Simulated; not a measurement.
# Pr2As2Ag2, PBE: a self-consistent calculation at fixed positions

Program: an electronic-structure code (development build), plane waves with its own PAW datasets. The cell is a known structure type with other elements put in, then strained and with its atoms displaced. It was generated, and needn't be a real material.

## Input

Lengths are in Å, energies in eV and positions fractional. Keys for the starting density, mixing and convergence are left out.

```yaml
crystal:
  lattice:
    - [2.224235, 3.88305, -0.057277]
    - [-2.294496, 3.923615, -0.040622]
    - [-0.029898, -0.101468, 8.034157]
  atoms:
    - { symbol: Pr, position: [0.997977, 0.00317, 0.002357] }
    - { symbol: Pr, position: [0.007814, 0.986996, 0.50514] }
    - { symbol: As, position: [0.362621, 0.327654, 0.251599] }
    - { symbol: As, position: [0.670928, 0.674204, 0.765176] }
    - { symbol: Ag, position: [0.300268, 0.386939, 0.770494] }
    - { symbol: Ag, position: [0.671603, 0.668161, 0.266729] }
kpoints:
  mp_grid: { grid: [5, 5, 3], shift: [0.0, 0.0, 0.0] }
magnetization:
  spin_polarized: false
scf:
  occupations: { method: fermi_dirac }
  lower_state_search: "off"
hamiltonian:
  pseudopotentials: { kind: paw }
  xc: pbe
basis:
  ecutwfc: 420
```

## Result

- Free energy: -38765.4257 eV per cell, -6460.9043 eV per atom (its zero depends on the PAW datasets)
- Energy extrapolated to zero smearing: -38764.8953 eV per cell
- Valence electrons: 94
- k-points at the start of the run: 38
- Spin: not polarised

Electrons near each atom are the smooth valence density's integral over a sphere (radii in Å: Pr 1.40, As 1.40, Ag 1.40). The spheres may overlap, only waves up to 11 Å⁻¹ are summed, and the values aren't ionic charges.

| Atom | Electrons |
|---|---|
| Pr 1 | 10.39 |
| Pr 2 | 10.37 |
| As 3 | 14.12 |
| As 4 | 14.16 |
| Ag 5 | 18.25 |
| Ag 6 | 18.21 |

Long-wave Fourier components of the smooth valence density, as its integral over the cell times exp(-iG·r), in electrons:

| h k l | d, Å | Re | Im |
|---|---|---|---|
| 0 0 1 | 8.032 | 1.63 | 0.08 |
| 0 0 2 | 4.016 | -36.8 | 8.69 |
| 0 1 0 | 3.941 | -14.1 | 3.80 |
| 1 1 0 | 3.902 | -9.24 | 2.57 |
| 1 0 0 | 3.880 | -9.57 | 0.11 |
| 0 1 -1 | 3.547 | -2.54 | 1.29 |
| 1 1 -1 | 3.545 | 4.66 | 1.59 |
| 0 1 1 | 3.530 | 0.45 | -5.54 |
| 1 0 -1 | 3.520 | -7.58 | -5.92 |
| 1 1 1 | 3.475 | -5.50 | 1.72 |
| 1 0 1 | 3.467 | 6.97 | 2.74 |
| 1 1 -2 | 2.835 | 29.3 | 2.30 |
| 0 1 -2 | 2.821 | 35.2 | 2.71 |
| 1 0 -2 | 2.817 | 30.8 | 3.11 |

This state isn't known to be the ground state.
